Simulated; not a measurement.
# P2, a composed functional: a self-consistent calculation at fixed positions

Program: an electronic-structure code (development build), plane waves with its own PAW datasets. The system is an isolated atom, molecule or cluster in a periodic box.

## Input

Lengths are in Å, energies in eV and positions fractional. Keys for the starting density, mixing and convergence are left out.

```yaml
crystal:
  lattice:
    - [10.312966, 0.0, 0.0]
    - [0.0, 10.312966, 0.0]
    - [0.0, 0.0, 10.312966]
  atoms:
    - { symbol: P, position: [0.5, 0.5, 0.356903573], spin: 1.0 }
    - { symbol: P, position: [0.5, 0.5, 0.643096427], spin: 1.0 }
kpoints:
  mp_grid: { grid: [1, 1, 1], shift: [0.0, 0.0, 0.0] }
magnetization:
  spin_polarized: true
scf:
  occupations: { method: fermi_dirac, width: 0.0221 }
hamiltonian:
  pseudopotentials: { kind: paw }
  xc: { exchange: { slater: 0.78, rpw86: 0.22 }, correlation: vwn5 }
basis:
  ecutwfc: 420
```

## Result

- Free energy: -1471.2915 eV per cell, -735.6457 eV per atom (its zero depends on the PAW datasets)
- Energy extrapolated to zero smearing: -1471.2915 eV per cell
- Valence electrons: 10
- k-points at the start of the run: 1 (the crystal's symmetry wasn't imposed)
- Spin: collinear
- Total spin moment of the cell: about 0.0 μB

Electrons near each atom are the smooth valence density's integral over a sphere (radii in Å: P 1.39). The spheres may overlap, only waves up to 11 Å⁻¹ are summed, and the values aren't ionic charges. The spin moments are the program's own, from other spheres that don't overlap.

| Atom | Electrons | Spin moment, μB |
|---|---|---|
| P 1 | 3.71 | 1.40 |
| P 2 | 3.71 | -1.40 |

Long-wave Fourier components of the smooth valence density, as its integral over the cell times exp(-iG·r), in electrons:

| h k l | d, Å | Re | Im |
|---|---|---|---|
| 0 0 1 | 10.313 | -5.70 | 0.00 |
| 0 1 0 | 10.313 | -9.08 | 0.00 |
| 1 0 0 | 10.313 | -9.08 | 0.00 |
| 0 1 1 | 7.292 | 5.18 | 0.00 |
| 0 1 -1 | 7.292 | 5.18 | 0.00 |
| 1 0 1 | 7.292 | 5.18 | 0.00 |
| 1 0 -1 | 7.292 | 5.18 | 0.00 |
| 1 1 0 | 7.292 | 8.25 | 0.00 |
| 1 -1 0 | 7.292 | 8.25 | 0.00 |
| 1 1 1 | 5.954 | -4.71 | 0.00 |
| 1 1 -1 | 5.954 | -4.71 | 0.00 |
| 1 -1 1 | 5.954 | -4.71 | 0.00 |
| 1 -1 -1 | 5.954 | -4.71 | 0.00 |
| 0 0 2 | 5.157 | -1.42 | 0.00 |

This state isn't known to be the ground state.
